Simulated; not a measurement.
# PuB2, PBE: a self-consistent calculation at fixed positions

Program: an electronic-structure code (development build), plane waves with its own PAW datasets. The cell matches entry 1510812 of the Crystallography Open Database, at 1.040 times its volume per atom.

## Input

Lengths are in Å, energies in eV and positions fractional. Keys for the starting density, mixing and convergence are left out.

```yaml
crystal:
  lattice:
    - [1.61389, 2.795339, 0.0]
    - [-1.61389, 2.795339, 0.0]
    - [0.0, 0.0, 4.000635]
  atoms:
    - { symbol: Pu, position: [0.0, 0.0, 0.0] }
    - { symbol: B, position: [0.3333, 0.3334, 0.5] }
    - { symbol: B, position: [0.6666, 0.6667, 0.5] }
kpoints:
  mp_grid: { grid: [6, 6, 5], shift: [0.0, 0.0, 0.5] }
magnetization:
  spin_polarized: false
scf:
  occupations: { method: fermi_dirac }
  lower_state_search: "off"
hamiltonian:
  pseudopotentials: { kind: paw }
  xc: pbe
basis:
  ecutwfc: 420
```

## Result

- Free energy: -15383.8423 eV per cell, -5127.9474 eV per atom (its zero depends on the PAW datasets)
- Energy extrapolated to zero smearing: -15383.7089 eV per cell
- Valence electrons: 22
- k-points at the start of the run: 39
- Spin: not polarised

Electrons near each atom are the smooth valence density's integral over a sphere (radii in Å: Pu 1.40, B 1.15). The spheres may overlap, only waves up to 11 Å⁻¹ are summed, and the values aren't ionic charges.

| Atom | Electrons |
|---|---|
| Pu 1 | 13.43 |
| B 2 | 3.03 |
| B 3 | 3.03 |

Long-wave Fourier components of the smooth valence density, as the integral over the cell of the density times exp(-iG·r), in electrons:

| h k l | d, Å | Re | Im |
|---|---|---|---|
| 0 0 1 | 4.001 | 6.19 | 0.00 |
| 0 1 0 | 2.795 | 5.34 | 0.00 |
| 1 0 0 | 2.795 | 5.34 | 0.00 |
| 1 1 0 | 2.795 | 5.35 | 0.00 |
| 0 1 1 | 2.291 | 5.39 | 0.00 |
| 0 1 -1 | 2.291 | 5.39 | 0.00 |
| 1 0 1 | 2.291 | 5.39 | 0.00 |
| 1 0 -1 | 2.291 | 5.39 | 0.00 |
| 1 1 1 | 2.291 | 5.39 | 0.00 |
| 1 1 -1 | 2.291 | 5.39 | 0.00 |
| 0 0 2 | 2.000 | 4.34 | 0.00 |
| 0 1 2 | 1.627 | 1.52 | 0.00 |
| 0 1 -2 | 1.627 | 1.52 | 0.00 |
| 1 0 2 | 1.627 | 1.52 | 0.00 |

This state isn't known to be the ground state.
